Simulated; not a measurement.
# ErS, HSE06: a self-consistent calculation at fixed positions

Program: an electronic-structure code (development build), plane waves with its own PAW datasets. The cell is a known structure type with other elements put in, at an estimated volume. It was generated, and needn't be a real material.

## Input

Lengths are in Å, energies in eV and positions fractional. Keys for the starting density, mixing and convergence are left out.

```yaml
crystal:
  lattice:
    - [0.0, 2.775621, 2.775621]
    - [2.775621, 0.0, 2.775621]
    - [2.775621, 2.775621, 0.0]
  atoms:
    - { symbol: Er, position: [0.5, 0.5, 0.5], spin: 3.0 }
    - { symbol: S, position: [0.0, 0.0, 0.0] }
kpoints:
  mp_grid: { grid: [3, 3, 3], shift: [0, 0, 0] }
magnetization:
  spin_polarized: true
scf:
  occupations: { method: cold, width: 0.1174 }
hamiltonian:
  pseudopotentials: { kind: paw }
  xc: hse06
basis:
  ecutwfc: 420
```

## Result

The hybrid ran on the mesh above. Its free energy and density were then corrected to a 6×6×6 mesh, by adding the change that a PBE run showed between the two meshes.

- Free energy: -12993.8041 eV per cell, -6496.9021 eV per atom (its zero depends on the PAW datasets)
- Valence electrons: 28
- Spin: collinear
- Total spin moment of the cell: about 2.5 μB

Electrons near each atom are the smooth valence density's integral over a sphere (radii in Å: Er 1.40, S 1.32). The spheres may overlap, only waves up to 11 Å⁻¹ are summed, and the values aren't ionic charges. The spin moments are the program's own, from other spheres that don't overlap.

| Atom | Electrons | Spin moment, μB |
|---|---|---|
| Er 1 | 19.87 | 2.86 |
| S 2 | 5.50 | -0.03 |

Long-wave Fourier components of the smooth valence density, as its integral over the cell times exp(-iG·r), in electrons:

| h k l | d, Å | Re | Im |
|---|---|---|---|
| 0 1 0 | 3.205 | -12.0 | 0.00 |
| 1 0 0 | 3.205 | -12.0 | 0.00 |
| 0 0 1 | 3.205 | -12.0 | 0.00 |
| 1 1 1 | 3.205 | -12.0 | 0.00 |
| 0 1 1 | 2.776 | 15.9 | 0.00 |
| 1 0 1 | 2.776 | 15.9 | 0.00 |
| 1 1 0 | 2.776 | 15.9 | 0.00 |
| 1 -1 0 | 1.963 | 10.6 | 0.00 |
| 0 1 -1 | 1.963 | 10.6 | 0.00 |
| 1 0 -1 | 1.963 | 10.6 | 0.00 |
| 1 2 1 | 1.963 | 10.6 | 0.00 |
| 2 1 1 | 1.963 | 10.6 | 0.00 |
| 1 1 2 | 1.963 | 10.6 | 0.00 |
| 1 -1 1 | 1.674 | -7.83 | 0.00 |

This state isn't known to be the ground state. A hybrid can settle in a wrong state on a partly filled d or f shell, so these values are doubtful.
